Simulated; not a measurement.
# Ti2O4, r2SCAN: a self-consistent calculation at fixed positions

Program: an electronic-structure code (development build), plane waves with its own PAW datasets. The cell is strained, with displaced atoms. It was generated, and needn't be a real material.

## Input

Lengths are in Å, energies in eV and positions fractional. Keys for the starting density, mixing and convergence are left out.

```yaml
crystal:
  lattice:
    - [-1.91277747, 1.87328015, 4.87485412]
    - [1.8268559, -1.99157369, 4.88772121]
    - [1.88022259, 1.95901881, -4.921873]
  atoms:
    - { symbol: Ti, position: [0.0149085, 0.95357815, 0.95451808] }
    - { symbol: Ti, position: [0.76017297, 0.22496201, 0.4795316] }
    - { symbol: O, position: [0.15882763, 0.190593, 0.00312116] }
    - { symbol: O, position: [0.91610968, 0.45950142, 0.51706883] }
    - { symbol: O, position: [0.60903759, 0.0613912, 0.5123195] }
    - { symbol: O, position: [0.8227794, 0.81257365, 0.00607698] }
kpoints:
  mp_grid: { grid: [5, 5, 7], shift: [0.5, 0.5, 0.0] }
magnetization:
  spin_polarized: false
scf:
  occupations: { method: gaussian, width: 0.1141 }
  lower_state_search: "off"
hamiltonian:
  pseudopotentials: { kind: paw }
  xc: r2scan
basis:
  ecutwfc: 500
```

## Result

- Free energy: -7287.9193 eV per cell, -1214.6532 eV per atom (its zero depends on the PAW datasets)
- Energy extrapolated to zero smearing: -7287.9193 eV per cell
- Valence electrons: 48
- k-points at the start of the run: 88
- Spin: not polarised

Electrons near each atom are the smooth valence density's integral over a sphere (radii in Å: Ti 1.40, O 0.95). The spheres may overlap, only waves up to 11 Å⁻¹ are summed, and the values aren't ionic charges.

| Atom | Electrons |
|---|---|
| Ti 1 | 13.06 |
| Ti 2 | 12.86 |
| O 3 | 5.96 |
| O 4 | 5.99 |
| O 5 | 5.92 |
| O 6 | 5.86 |

Long-wave Fourier components of the smooth valence density, as its integral over the cell times exp(-iG·r), in electrons:

| h k l | d, Å | Re | Im |
|---|---|---|---|
| 1 1 -1 | 4.880 | -0.49 | -1.39 |
| 0 1 -1 | 3.596 | 11.4 | 11.5 |
| 1 0 0 | 3.537 | 13.8 | 13.2 |
| 1 0 -1 | 3.486 | 10.7 | -16.0 |
| 0 1 0 | 3.444 | 12.2 | -8.55 |
| 1 -1 0 | 2.688 | -0.06 | -0.40 |
| 0 0 1 | 2.641 | -0.17 | 1.49 |
| 1 2 -2 | 2.510 | -1.28 | 0.27 |
| 2 1 -2 | 2.467 | -1.17 | -6.02 |
| 2 1 -1 | 2.450 | -1.30 | -0.32 |
| 2 2 -2 | 2.440 | 7.88 | -1.42 |
| 1 2 -1 | 2.423 | -3.19 | -0.71 |
| 0 2 -1 | 2.358 | -0.10 | 2.97 |
| 1 1 -2 | 2.352 | 2.14 | -3.79 |

This state isn't known to be the ground state.
